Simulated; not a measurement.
# ZnCu2S4, r2SCAN: a self-consistent calculation at fixed positions

Program: an electronic-structure code (development build), plane waves with its own PAW datasets. The cell is a known structure type with other elements put in, then strained and with its atoms displaced. It was generated, and needn't be a real material.

## Input

Lengths are in Å, energies in eV and positions fractional. Keys for the starting density, mixing and convergence are left out.

```yaml
crystal:
  lattice:
    - [-0.011029, 5.501915, -0.001906]
    - [5.516735, -0.011029, 0.00601]
    - [2.747295, 2.747206, -5.081909]
  atoms:
    - { symbol: Zn, position: [0.99679, 0.023274, 0.985649] }
    - { symbol: Cu, position: [0.017291, 0.570759, 0.949943] }
    - { symbol: Cu, position: [0.465534, 0.010255, 0.005109] }
    - { symbol: S, position: [0.390501, 0.403537, 0.74494] }
    - { symbol: S, position: [0.618712, 0.107802, 0.250241] }
    - { symbol: S, position: [0.838213, 0.860886, 0.789993] }
    - { symbol: S, position: [0.066277, 0.627754, 0.259388] }
kpoints:
  mp_grid: { grid: [4, 4, 4], shift: [0.5, 0.0, 0.0] }
magnetization:
  spin_polarized: true
scf:
  occupations: { method: gaussian, width: 0.1667 }
hamiltonian:
  pseudopotentials: { kind: paw }
  xc: r2scan
basis:
  ecutwfc: 500
```

## Result

- Free energy: -20210.7878 eV per cell, -2887.2554 eV per atom (its zero depends on the PAW datasets)
- Energy extrapolated to zero smearing: -20210.7368 eV per cell
- Valence electrons: 74
- k-points at the start of the run: 32
- Spin: collinear
- Total spin moment of the cell: about 1.1 μB

Electrons near each atom are the smooth valence density's integral over a sphere (radii in Å: Zn 1.40, Cu 1.40, S 1.32). The spheres may overlap, only waves up to 11 Å⁻¹ are summed, and the values aren't ionic charges. The spin moments are the program's own, from other spheres that don't overlap.

| Atom | Electrons | Spin moment, μB |
|---|---|---|
| Zn 1 | 11.72 | 0.01 |
| Cu 2 | 18.91 | 0.09 |
| Cu 3 | 18.66 | 0.16 |
| S 4 | 5.20 | 0.10 |
| S 5 | 5.16 | 0.26 |
| S 6 | 5.49 | 0.07 |
| S 7 | 5.22 | 0.10 |

Long-wave Fourier components of the smooth valence density, as its integral over the cell times exp(-iG·r), in electrons:

| h k l | d, Å | Re | Im |
|---|---|---|---|
| 0 0 1 | 5.084 | 44.2 | 5.49 |
| 0 1 0 | 4.853 | 11.2 | 5.95 |
| 0 1 1 | 4.845 | 10.8 | -0.50 |
| 1 0 1 | 4.840 | 10.8 | 0.68 |
| 1 0 0 | 4.838 | 10.1 | -3.12 |
| 1 -1 0 | 3.904 | -20.7 | -8.44 |
| 1 1 1 | 3.888 | -21.9 | 3.77 |
| 1 -1 1 | 3.099 | -18.3 | 0.29 |
| 1 -1 -1 | 3.093 | -18.0 | -14.5 |
| 1 1 0 | 3.090 | -19.9 | 14.9 |
| 1 1 2 | 3.087 | -20.8 | -12.5 |
| 0 1 -1 | 2.891 | 12.6 | 8.57 |
| 1 0 2 | 2.887 | 5.63 | 6.59 |
| 0 1 2 | 2.885 | 7.55 | -3.96 |

This state isn't known to be the ground state.
